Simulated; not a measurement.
# Yb2S4Rb2, PBE: a self-consistent calculation at fixed positions

Program: an electronic-structure code (development build), plane waves with its own PAW datasets. The cell is strained, with displaced atoms. It was generated, and needn't be a real material.

## Input

Lengths are in Å, energies in eV and positions fractional. Keys for the starting density, mixing and convergence are left out.

```yaml
crystal:
  lattice:
    - [6.149965, 3.536376, 0.006226]
    - [-2.0519, 3.539688, -0.001579]
    - [2.057392, 1.179608, 7.724669]
  atoms:
    - { symbol: Yb, position: [0.010999, 0.471101, 0.508045] }
    - { symbol: Yb, position: [0.468486, 0.013893, 0.513601] }
    - { symbol: S, position: [0.263817, 0.476565, 0.709214] }
    - { symbol: S, position: [0.77393, 0.990368, 0.711861] }
    - { symbol: S, position: [0.212797, 0.028121, 0.314824] }
    - { symbol: S, position: [0.728494, 0.391819, 0.268962] }
    - { symbol: Rb, position: [0.021316, 0.94758, 0.046888] }
    - { symbol: Rb, position: [0.472966, 0.51034, 0.990694] }
kpoints:
  mp_grid: { grid: [3, 5, 3], shift: [0.5, 0.5, 0.5] }
magnetization:
  spin_polarized: true
scf:
  occupations: { method: fermi_dirac }
hamiltonian:
  pseudopotentials: { kind: paw }
  xc: pbe
basis:
  ecutwfc: 420
```

## Result

- Free energy: -37744.4602 eV per cell, -4718.0575 eV per atom (its zero depends on the PAW datasets)
- Energy extrapolated to zero smearing: -37744.2504 eV per cell
- Valence electrons: 90
- k-points at the start of the run: 23
- Spin: collinear
- Total spin moment of the cell: about 1.3 μB

Electrons near each atom are the smooth valence density's integral over a sphere (radii in Å: Yb 1.40, S 1.32, Rb 1.40). The spheres may overlap, only waves up to 11 Å⁻¹ are summed, and the values aren't ionic charges. The spin moments are the program's own, from other spheres that don't overlap.

| Atom | Electrons | Spin moment, μB |
|---|---|---|
| Yb 1 | 21.94 | 0.48 |
| Yb 2 | 21.91 | 0.47 |
| S 3 | 5.38 | 0.04 |
| S 4 | 5.24 | 0.10 |
| S 5 | 5.41 | 0.05 |
| S 6 | 5.23 | 0.10 |
| Rb 7 | 7.52 | 0.00 |
| Rb 8 | 7.49 | 0.00 |

Long-wave Fourier components of the smooth valence density, as the integral over the cell of the density times exp(-iG·r), in electrons:

| h k l | d, Å | Re | Im |
|---|---|---|---|
| 0 0 1 | 7.723 | -34.7 | 1.37 |
| 1 0 0 | 6.780 | 1.28 | -7.92 |
| 1 0 1 | 6.055 | -0.39 | 1.76 |
| 1 0 -1 | 4.483 | -1.61 | 7.48 |
| 0 1 0 | 4.091 | 0.82 | -6.50 |
| 1 0 2 | 3.882 | -0.01 | -9.50 |
| 0 0 2 | 3.861 | 33.6 | -7.36 |
| 0 1 -1 | 3.616 | 0.07 | 8.95 |
| 0 1 1 | 3.614 | -3.41 | 5.85 |
| 1 -1 0 | 3.508 | -23.7 | -1.07 |
| 2 0 1 | 3.507 | -26.1 | -2.85 |
| 1 1 0 | 3.498 | -22.6 | -1.39 |
| 1 -1 1 | 3.395 | 29.6 | -1.82 |
| 2 0 0 | 3.390 | 30.3 | 3.85 |

This state isn't known to be the ground state.
